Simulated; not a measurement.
# Cl3OsSe, r2SCAN: a self-consistent calculation at fixed positions

Program: an electronic-structure code (development build), plane waves with its own PAW datasets. The cell is a crystal's, with a point defect. It was generated, and needn't be a real material.

## Input

Lengths are in Å, energies in eV and positions fractional. Keys for the starting density, mixing and convergence are left out.

```yaml
crystal:
  lattice:
    - [3.878853, 4.106559, 0.019724]
    - [3.96347, -4.187142, -0.090194]
    - [0.03164, -0.046998, -3.54381]
  atoms:
    - { symbol: Cl, position: [0.179041, 0.793693, 0.421815] }
    - { symbol: Cl, position: [0.784707, 0.167158, 0.508968] }
    - { symbol: Os, position: [0.007044, 0.013912, 0.987887] }
    - { symbol: Se, position: [0.329649, 0.307904, 0.016902] }
    - { symbol: Cl, position: [0.73829, 0.687422, 0.042133] }
kpoints:
  mp_grid: { grid: [3, 3, 5], shift: [0.0, 0.0, 0.0] }
magnetization:
  spin_polarized: false
scf:
  occupations: { method: fermi_dirac }
  lower_state_search: "off"
hamiltonian:
  pseudopotentials: { kind: paw }
  xc: r2scan
basis:
  ecutwfc: 500
```

## Result

- Free energy: -20126.9438 eV per cell, -4025.3888 eV per atom (its zero depends on the PAW datasets)
- Energy extrapolated to zero smearing: -20126.8735 eV per cell
- Valence electrons: 53
- k-points at the start of the run: 23
- Spin: not polarised

Electrons near each atom are the smooth valence density's integral over a sphere (radii in Å: Cl 1.28, Os 1.40, Se 1.40). The spheres may overlap, only waves up to 11 Å⁻¹ are summed, and the values aren't ionic charges.

| Atom | Electrons |
|---|---|
| Cl 1 | 6.33 |
| Cl 2 | 6.30 |
| Os 3 | 14.89 |
| Se 4 | 14.78 |
| Cl 5 | 6.24 |

Long-wave Fourier components of the smooth valence density, as its integral over the cell times exp(-iG·r), in electrons:

| h k l | d, Å | Re | Im |
|---|---|---|---|
| 0 1 0 | 5.754 | 10.5 | -8.40 |
| 1 0 0 | 5.640 | 9.80 | -6.74 |
| 1 -1 0 | 4.145 | 21.7 | -2.71 |
| 1 1 0 | 3.920 | 7.48 | 7.84 |
| 0 0 1 | 3.542 | 18.3 | -3.34 |
| 0 1 1 | 3.059 | 2.96 | -6.72 |
| 1 0 -1 | 3.007 | 3.28 | -7.77 |
| 1 0 1 | 2.993 | -0.24 | -6.53 |
| 0 1 -1 | 2.976 | -0.27 | -8.78 |
| 0 2 0 | 2.877 | -6.11 | 2.06 |
| 2 0 0 | 2.820 | -5.11 | 6.36 |
| 1 -1 -1 | 2.729 | 26.5 | -1.94 |
| 1 -1 1 | 2.659 | 22.9 | -2.38 |
| 1 1 1 | 2.651 | -5.57 | 4.66 |

This state isn't known to be the ground state.
